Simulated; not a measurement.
# Tl2Br2, HSE06: a self-consistent calculation at fixed positions

Program: an electronic-structure code (development build), plane waves with its own PAW datasets. The cell is strained, with displaced atoms. It was generated, and needn't be a real material.

## Input

Lengths are in Å, energies in eV and positions fractional. Keys for the starting density, mixing and convergence are left out.

```yaml
crystal:
  lattice:
    - [4.005582, -0.061314, -3.955004]
    - [-0.041095, 3.982113, 0.020218]
    - [4.016901, -0.020877, 3.966323]
  atoms:
    - { symbol: Tl, position: [0.992932, 0.976093, 0.973498] }
    - { symbol: Tl, position: [0.482257, 0.001014, 0.518138] }
    - { symbol: Br, position: [0.993362, 0.4865, 0.506603] }
    - { symbol: Br, position: [0.506957, 0.491189, 0.002093] }
kpoints:
  mp_grid: { grid: [2, 4, 2], shift: [0, 0, 0] }
magnetization:
  spin_polarized: false
scf:
  occupations: { method: fermi_dirac }
hamiltonian:
  pseudopotentials: { kind: paw }
  xc: hse06
basis:
  ecutwfc: 420
```

## Result

The hybrid ran on the mesh above. Its free energy and density were then corrected to a 3×5×3 mesh, by adding the change that a PBE run showed between the two meshes.

- Free energy: -28468.7684 eV per cell, -7117.1921 eV per atom (its zero depends on the PAW datasets)
- Valence electrons: 40
- k-points at the start of the run: 12
- Spin: not polarised

Electrons near each atom are the smooth valence density's integral over a sphere (radii in Å: Tl 1.40, Br 1.40). The spheres may overlap, only waves up to 11 Å⁻¹ are summed, and the values aren't ionic charges.

| Atom | Electrons |
|---|---|
| Tl 1 | 11.12 |
| Tl 2 | 11.11 |
| Br 3 | 6.07 |
| Br 4 | 6.06 |

Long-wave Fourier components of the smooth valence density, as its integral over the cell times exp(-iG·r), in electrons:

| h k l | d, Å | Re | Im |
|---|---|---|---|
| 0 0 1 | 5.644 | -0.06 | 3.09 |
| 1 0 0 | 5.628 | 0.06 | -0.23 |
| 1 0 1 | 4.011 | 8.72 | 2.06 |
| 0 1 0 | 3.981 | 8.82 | 0.65 |
| 1 0 -1 | 3.961 | 8.61 | 0.66 |
| 1 -1 0 | 3.284 | 0.00 | -1.87 |
| 0 1 -1 | 3.264 | 0.02 | -0.73 |
| 0 1 1 | 3.243 | -0.31 | 3.20 |
| 1 1 0 | 3.217 | -0.07 | 0.27 |
| 1 -1 1 | 2.855 | 18.3 | -0.10 |
| 1 -1 -1 | 2.822 | 17.6 | -0.48 |
| 0 0 2 | 2.822 | 17.5 | 0.37 |
| 2 0 0 | 2.814 | 17.8 | 1.98 |
| 1 1 1 | 2.797 | 17.4 | 2.40 |

This state isn't known to be the ground state.
